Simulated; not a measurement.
# W2O4, PBE +U with spin-orbit coupling: a self-consistent calculation at fixed positions

Program: an electronic-structure code (development build), plane waves with its own PAW datasets. The cell is a known structure type with other elements put in, at an estimated volume. It was generated, and needn't be a real material.

## Input

Lengths are in Å, energies in eV and positions fractional. Keys for the starting density, mixing and convergence are left out.

```yaml
crystal:
  lattice:
    - [4.64931411, 0.0, 0.0]
    - [0.0, 4.64931411, 0.0]
    - [0.0, 0.0, 3.05623442]
  atoms:
    - { symbol: W, position: [0.0, 0.0, 0.0] }
    - { symbol: W, position: [0.5, 0.5, 0.5] }
    - { symbol: O, position: [0.304, 0.304, 0.0] }
    - { symbol: O, position: [0.696, 0.696, 0.0] }
    - { symbol: O, position: [0.804, 0.196, 0.5] }
    - { symbol: O, position: [0.196, 0.804, 0.5] }
kpoints:
  mp_grid: { grid: [4, 4, 6], shift: [0.5, 0.5, 0.5] }
magnetization:
  noncollinear: true
  spin_orbit: true
scf:
  occupations: { method: fermi_dirac, width: 0.0564 }
hamiltonian:
  pseudopotentials: { kind: paw_fr }
  xc: pbe
  hubbard:
    projectors: all-electron-ortho-atomic
    sites: [{ species: W, l: d, u_eff: 2.6 }]
basis:
  ecutwfc: 420
```

## Result

- Free energy: -23082.6095 eV per cell, -3847.1016 eV per atom (its zero depends on the PAW datasets)
- Energy extrapolated to zero smearing: -23082.6011 eV per cell
- Valence electrons: 52
- k-points at the start of the run: 9
- Spin: spinor wavefunctions, with every site's spin moment under 0.01 μB

Electrons near each atom are the smooth valence density's integral over a sphere (radii in Å: W 1.40, O 0.95). The spheres may overlap, only waves up to 11 Å⁻¹ are summed, and the values aren't ionic charges.

| Atom | Electrons |
|---|---|
| W 1 | 13.08 |
| W 2 | 13.08 |
| O 3 | 5.86 |
| O 4 | 5.86 |
| O 5 | 5.86 |
| O 6 | 5.86 |

Eigenvalues of the Hubbard occupation matrices (spin and orbital together):

- W 1 5d: 0.22 0.22 0.32 0.32 0.33 0.33 0.48 0.48 0.71 0.71
- W 2 5d: 0.22 0.22 0.32 0.32 0.33 0.33 0.48 0.48 0.71 0.71

Long-wave Fourier components of the smooth valence density, as its integral over the cell times exp(-iG·r), in electrons:

| h k l | d, Å | Re | Im |
|---|---|---|---|
| 1 1 0 | 3.288 | 17.9 | 0.00 |
| 1 -1 0 | 3.288 | 17.9 | 0.00 |
| 0 1 1 | 2.554 | 6.68 | 0.00 |
| 0 1 -1 | 2.554 | 6.68 | 0.00 |
| 1 0 1 | 2.554 | 6.68 | 0.00 |
| 1 0 -1 | 2.554 | 6.68 | 0.00 |
| 0 2 0 | 2.325 | -0.91 | 0.00 |
| 2 0 0 | 2.325 | -0.91 | 0.00 |
| 1 1 1 | 2.238 | -12.4 | 0.00 |
| 1 1 -1 | 2.238 | -12.4 | 0.00 |
| 1 -1 1 | 2.238 | 12.4 | 0.00 |
| 1 -1 -1 | 2.238 | 12.4 | 0.00 |
| 1 2 0 | 2.079 | 7.67 | 0.00 |
| 1 -2 0 | 2.079 | -7.67 | 0.00 |

A later search on this cell and these settings reached a lower state, so the state above isn't the ground state.
